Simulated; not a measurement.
# O8Pt3Ca, r2SCAN: a self-consistent calculation at fixed positions

Program: an electronic-structure code (development build), plane waves with its own PAW datasets. The cell is a crystal's, with a point defect. It was generated, and needn't be a real material.

## Input

Lengths are in Å, energies in eV and positions fractional. Keys for the starting density, mixing and convergence are left out.

```yaml
crystal:
  lattice:
    - [2.922582, 5.329695, 0.135227]
    - [-3.116947, 5.441911, 0.170044]
    - [0.035934, -3.444477, 4.601761]
  atoms:
    - { symbol: O, position: [0.875314, 0.426972, 0.219028] }
    - { symbol: O, position: [0.900353, 0.859028, 0.222493] }
    - { symbol: O, position: [0.443099, 0.914318, 0.204504] }
    - { symbol: O, position: [0.127579, 0.550994, 0.797592] }
    - { symbol: O, position: [0.55986, 0.081861, 0.76629] }
    - { symbol: O, position: [0.095331, 0.116715, 0.730458] }
    - { symbol: O, position: [0.418759, 0.393318, 0.149398] }
    - { symbol: O, position: [0.585234, 0.568494, 0.782957] }
    - { symbol: Pt, position: [0.494662, 0.499473, 0.991651] }
    - { symbol: Pt, position: [0.01478, 0.514935, 0.043336] }
    - { symbol: Pt, position: [0.520704, 0.007577, 0.00754] }
    - { symbol: Ca, position: [0.877892, 0.842101, 0.59668] }
kpoints:
  mp_grid: { grid: [4, 4, 4], shift: [0.5, 0.0, 0.0] }
magnetization:
  spin_polarized: false
scf:
  occupations: { method: fermi_dirac, width: 0.0207 }
  lower_state_search: "off"
hamiltonian:
  pseudopotentials: { kind: paw }
  xc: r2scan
total_charge: 2
basis:
  ecutwfc: 500
```

## Result

- Free energy: -43982.3074 eV per cell, -3665.1923 eV per atom (its zero depends on the PAW datasets)
- Energy extrapolated to zero smearing: -43982.2996 eV per cell
- Valence electrons: 110
- k-points at the start of the run: 32
- Spin: not polarised

Electrons near each atom are the smooth valence density's integral over a sphere (radii in Å: O 0.95, Pt 1.40, Ca 1.40). The spheres may overlap, only waves up to 11 Å⁻¹ are summed, and the values aren't ionic charges.

| Atom | Electrons |
|---|---|
| O 1 | 5.61 |
| O 2 | 5.78 |
| O 3 | 5.61 |
| O 4 | 5.75 |
| O 5 | 5.69 |
| O 6 | 5.43 |
| O 7 | 5.97 |
| O 8 | 5.61 |
| Pt 9 | 18.38 |
| Pt 10 | 17.53 |
| Pt 11 | 17.74 |
| Ca 12 | 8.75 |

Long-wave Fourier components of the smooth valence density, as its integral over the cell times exp(-iG·r), in electrons:

| h k l | d, Å | Re | Im |
|---|---|---|---|
| 0 1 0 | 5.064 | -12.4 | 5.86 |
| 1 1 -1 | 4.927 | -10.2 | -3.22 |
| 1 0 0 | 4.897 | -11.5 | 5.51 |
| 0 0 1 | 4.697 | 44.3 | 1.59 |
| 1 1 0 | 4.401 | -18.6 | 12.7 |
| 0 1 -1 | 4.182 | -20.6 | -7.78 |
| 1 0 -1 | 4.137 | -22.8 | -2.98 |
| 1 2 -1 | 3.132 | -4.01 | 0.98 |
| 2 1 -1 | 3.034 | -4.15 | -1.89 |
| 1 -1 0 | 3.018 | -4.50 | -0.98 |
| 0 1 1 | 2.995 | -15.1 | -0.25 |
| 1 0 1 | 2.941 | -15.3 | -4.99 |
| 1 1 -2 | 2.870 | -10.5 | 0.07 |
| 1 2 0 | 2.677 | -20.1 | 0.23 |

This state isn't known to be the ground state.
